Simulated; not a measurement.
# Ca2Cr2O8, PBE: a self-consistent calculation at fixed positions

Program: an electronic-structure code (development build), plane waves with its own PAW datasets. The cell is a slab in vacuum. It was generated, and needn't be a real material.

## Input

Lengths are in Å, energies in eV and positions fractional. Keys for the starting density, mixing and convergence are left out.

```yaml
crystal:
  lattice:
    - [6.258191, 0.0, 0.0]
    - [1.618183, -5.873067, 0.0]
    - [0.0, 0.0, 14.809513]
  atoms:
    - { symbol: Ca, position: [0.284377, 0.294259, 0.198768] }
    - { symbol: Ca, position: [0.674151, 0.687618, 0.12064] }
    - { symbol: Cr, position: [0.059688, 0.047282, 0.037556] }
    - { symbol: Cr, position: [0.882058, 0.907763, 0.280734] }
    - { symbol: O, position: [0.538341, 0.551654, 0.256478] }
    - { symbol: O, position: [0.993566, 0.68148, 0.228064] }
    - { symbol: O, position: [0.890042, 0.897535, 0.038997] }
    - { symbol: O, position: [0.651986, 0.016871, 0.227164] }
    - { symbol: O, position: [0.421588, 0.423605, 0.065853] }
    - { symbol: O, position: [0.298845, 0.9755, 0.091034] }
    - { symbol: O, position: [0.065148, 0.090762, 0.276045] }
    - { symbol: O, position: [0.960328, 0.302184, 0.088157] }
kpoints:
  mp_grid: { grid: [3, 3, 1], shift: [0.0, 0.0, 0.0] }
magnetization:
  spin_polarized: false
scf:
  occupations: { method: fermi_dirac }
  lower_state_search: "off"
hamiltonian:
  pseudopotentials: { kind: paw }
  xc: pbe
basis:
  ecutwfc: 420
```

## Result

- Free energy: -14925.3549 eV per cell, -1243.7796 eV per atom (its zero depends on the PAW datasets)
- Energy extrapolated to zero smearing: -14925.0909 eV per cell
- Valence electrons: 96
- k-points at the start of the run: 5
- Spin: not polarised

Electrons near each atom are the smooth valence density's integral over a sphere (radii in Å: Ca 1.40, Cr 1.40, O 0.95). The spheres may overlap, only waves up to 11 Å⁻¹ are summed, and the values aren't ionic charges.

| Atom | Electrons |
|---|---|
| Ca 1 | 8.40 |
| Ca 2 | 8.37 |
| Cr 3 | 15.90 |
| Cr 4 | 15.63 |
| O 5 | 5.32 |
| O 6 | 5.74 |
| O 7 | 5.75 |
| O 8 | 5.69 |
| O 9 | 5.32 |
| O 10 | 5.67 |
| O 11 | 5.53 |
| O 12 | 5.61 |

Long-wave Fourier components of the smooth valence density, as its integral over the cell times exp(-iG·r), in electrons:

| h k l | d, Å | Re | Im |
|---|---|---|---|
| 0 0 1 | 14.809 | 42.5 | -66.2 |
| 0 0 2 | 7.405 | -15.4 | -33.3 |
| 1 0 0 | 6.033 | 19.7 | 3.82 |
| 0 1 0 | 5.873 | 22.0 | 2.23 |
| 1 0 1 | 5.588 | 14.2 | -14.4 |
| 1 0 -1 | 5.588 | 2.53 | 5.54 |
| 0 1 1 | 5.459 | 13.0 | -15.5 |
| 0 1 -1 | 5.459 | 4.95 | 8.18 |
| 0 0 3 | 4.936 | 7.21 | 1.20 |
| 1 1 0 | 4.911 | 6.27 | 2.86 |
| 1 0 2 | 4.677 | -1.30 | -7.11 |
| 1 0 -2 | 4.677 | 7.55 | -10.2 |
| 1 1 1 | 4.661 | 11.9 | -8.31 |
| 1 1 -1 | 4.661 | -3.57 | -10.3 |

This state isn't known to be the ground state.
